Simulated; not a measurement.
# Mn2In2Sb2, HSE06: a self-consistent calculation at fixed positions

Program: an electronic-structure code (development build), plane waves with its own PAW datasets. The cell is a known structure type with other elements put in, at an estimated volume. It was generated, and needn't be a real material.

## Input

Lengths are in Å, energies in eV and positions fractional. Keys for the starting density, mixing and convergence are left out.

```yaml
crystal:
  lattice:
    - [3.86614, 0.0, 0.0]
    - [0.0, 3.86614, 0.0]
    - [0.0, 0.0, 8.577416]
  atoms:
    - { symbol: Mn, position: [0.25, 0.25, 0.24875], spin: 4.5 }
    - { symbol: Mn, position: [0.75, 0.75, 0.75125], spin: -4.5 }
    - { symbol: In, position: [0.75, 0.25, 0.0] }
    - { symbol: In, position: [0.25, 0.75, 0.0] }
    - { symbol: Sb, position: [0.25, 0.25, 0.61556] }
    - { symbol: Sb, position: [0.75, 0.75, 0.38444] }
kpoints:
  mp_grid: { grid: [3, 3, 1], shift: [0, 0, 0] }
magnetization:
  spin_polarized: true
scf:
  occupations: { method: fermi_dirac, width: 0.0394 }
hamiltonian:
  pseudopotentials: { kind: paw }
  xc: hse06
basis:
  ecutwfc: 420
```

## Result

The hybrid ran on the mesh above. Its free energy and density were then corrected to a 5×5×2 mesh, by adding the change that a PBE run showed between the two meshes.

- Free energy: -31976.0304 eV per cell, -5329.3384 eV per atom (its zero depends on the PAW datasets)
- Valence electrons: 86
- k-points at the start of the run: 3
- Spin: collinear
- Total spin moment of the cell: about 0.0 μB

Electrons near each atom are the smooth valence density's integral over a sphere (radii in Å: Mn 1.40, In 1.40, Sb 1.40). The spheres may overlap, only waves up to 11 Å⁻¹ are summed, and the values aren't ionic charges. The spin moments are the program's own, from other spheres that don't overlap.

| Atom | Electrons | Spin moment, μB |
|---|---|---|
| Mn 1 | 14.01 | 4.13 |
| Mn 2 | 14.01 | -4.13 |
| In 3 | 11.75 | 0.00 |
| In 4 | 11.75 | 0.00 |
| Sb 5 | 13.01 | 0.18 |
| Sb 6 | 13.01 | -0.18 |

Long-wave Fourier components of the smooth valence density, as its integral over the cell times exp(-iG·r), in electrons:

| h k l | d, Å | Re | Im |
|---|---|---|---|
| 0 0 1 | 8.577 | 3.50 | 0.00 |
| 0 0 2 | 4.289 | -2.44 | 0.00 |
| 0 1 1 | 3.525 | -9.26 | 0.00 |
| 0 1 -1 | 3.525 | 9.26 | 0.00 |
| 1 0 1 | 3.525 | -9.26 | 0.00 |
| 1 0 -1 | 3.525 | 9.26 | 0.00 |
| 0 1 2 | 2.872 | -17.3 | 0.00 |
| 0 1 -2 | 2.872 | 17.3 | 0.00 |
| 1 0 2 | 2.872 | -17.3 | 0.00 |
| 1 0 -2 | 2.872 | 17.3 | 0.00 |
| 0 0 3 | 2.859 | 23.6 | 0.00 |
| 1 1 0 | 2.734 | -21.9 | 0.00 |
| 1 -1 0 | 2.734 | 21.9 | 0.00 |
| 1 1 1 | 2.605 | 24.6 | 0.00 |

This state isn't known to be the ground state.
